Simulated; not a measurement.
# Rb4H4, PBE: a self-consistent calculation at fixed positions

Program: an electronic-structure code (development build), plane waves with its own PAW datasets. The cell is strained, with displaced atoms. It was generated, and needn't be a real material.

## Input

Lengths are in Å, energies in eV and positions fractional. Keys for the starting density, mixing and convergence are left out.

```yaml
crystal:
  lattice:
    - [-6.001286, 0.041922, -0.053406]
    - [0.053406, 0.016364, 6.047633]
    - [2.985424, 5.979881, 3.066883]
  atoms:
    - { symbol: Rb, position: [0.035256, 0.014192, 0.006759] }
    - { symbol: Rb, position: [0.520022, 0.553307, 0.006269] }
    - { symbol: Rb, position: [0.789721, 0.743135, 0.521099] }
    - { symbol: Rb, position: [0.241056, 0.273257, 0.502828] }
    - { symbol: H, position: [0.718218, 0.327731, 0.46957] }
    - { symbol: H, position: [0.231507, 0.746147, 0.49156] }
    - { symbol: H, position: [0.000256, 0.532543, 0.996518] }
    - { symbol: H, position: [0.487068, 0.985086, 0.998876] }
kpoints:
  mp_grid: { grid: [4, 4, 3], shift: [0.0, 0.0, 0.5] }
magnetization:
  spin_polarized: false
scf:
  occupations: { method: fermi_dirac }
  lower_state_search: "off"
hamiltonian:
  pseudopotentials: { kind: paw }
  xc: pbe
basis:
  ecutwfc: 420
```

## Result

- Free energy: -13133.9162 eV per cell, -1641.7395 eV per atom (its zero depends on the PAW datasets)
- Energy extrapolated to zero smearing: -13133.9162 eV per cell
- Valence electrons: 40
- k-points at the start of the run: 26
- Spin: not polarised

Electrons near each atom are the smooth valence density's integral over a sphere (radii in Å: Rb 1.40, H 0.66). The spheres may overlap, only waves up to 11 Å⁻¹ are summed, and the values aren't ionic charges.

| Atom | Electrons |
|---|---|
| Rb 1 | 7.46 |
| Rb 2 | 7.47 |
| Rb 3 | 7.46 |
| Rb 4 | 7.46 |
| H 5 | 0.60 |
| H 6 | 0.60 |
| H 7 | 0.60 |
| H 8 | 0.61 |

Long-wave Fourier components of the smooth valence density, as its integral over the cell times exp(-iG·r), in electrons:

| h k l | d, Å | Re | Im |
|---|---|---|---|
| 0 0 1 | 5.992 | 0.08 | 0.23 |
| 0 1 1 | 5.411 | 1.34 | 1.78 |
| 1 0 0 | 5.396 | 1.81 | -0.93 |
| 0 1 0 | 5.386 | -1.47 | 2.14 |
| 1 0 -1 | 5.335 | -1.42 | -0.69 |
| 1 -1 -1 | 4.298 | -0.11 | 0.95 |
| 1 1 0 | 4.222 | -0.74 | -2.76 |
| 1 -1 0 | 3.502 | 15.8 | -0.93 |
| 1 -1 -2 | 3.482 | 15.6 | 1.79 |
| 1 1 1 | 3.474 | 14.7 | -6.30 |
| 1 1 -1 | 3.429 | 15.2 | -3.57 |
| 1 0 1 | 3.347 | -1.87 | -0.13 |
| 0 1 2 | 3.342 | 0.32 | 1.28 |
| 0 1 -1 | 3.325 | 2.18 | 1.26 |

This state isn't known to be the ground state.
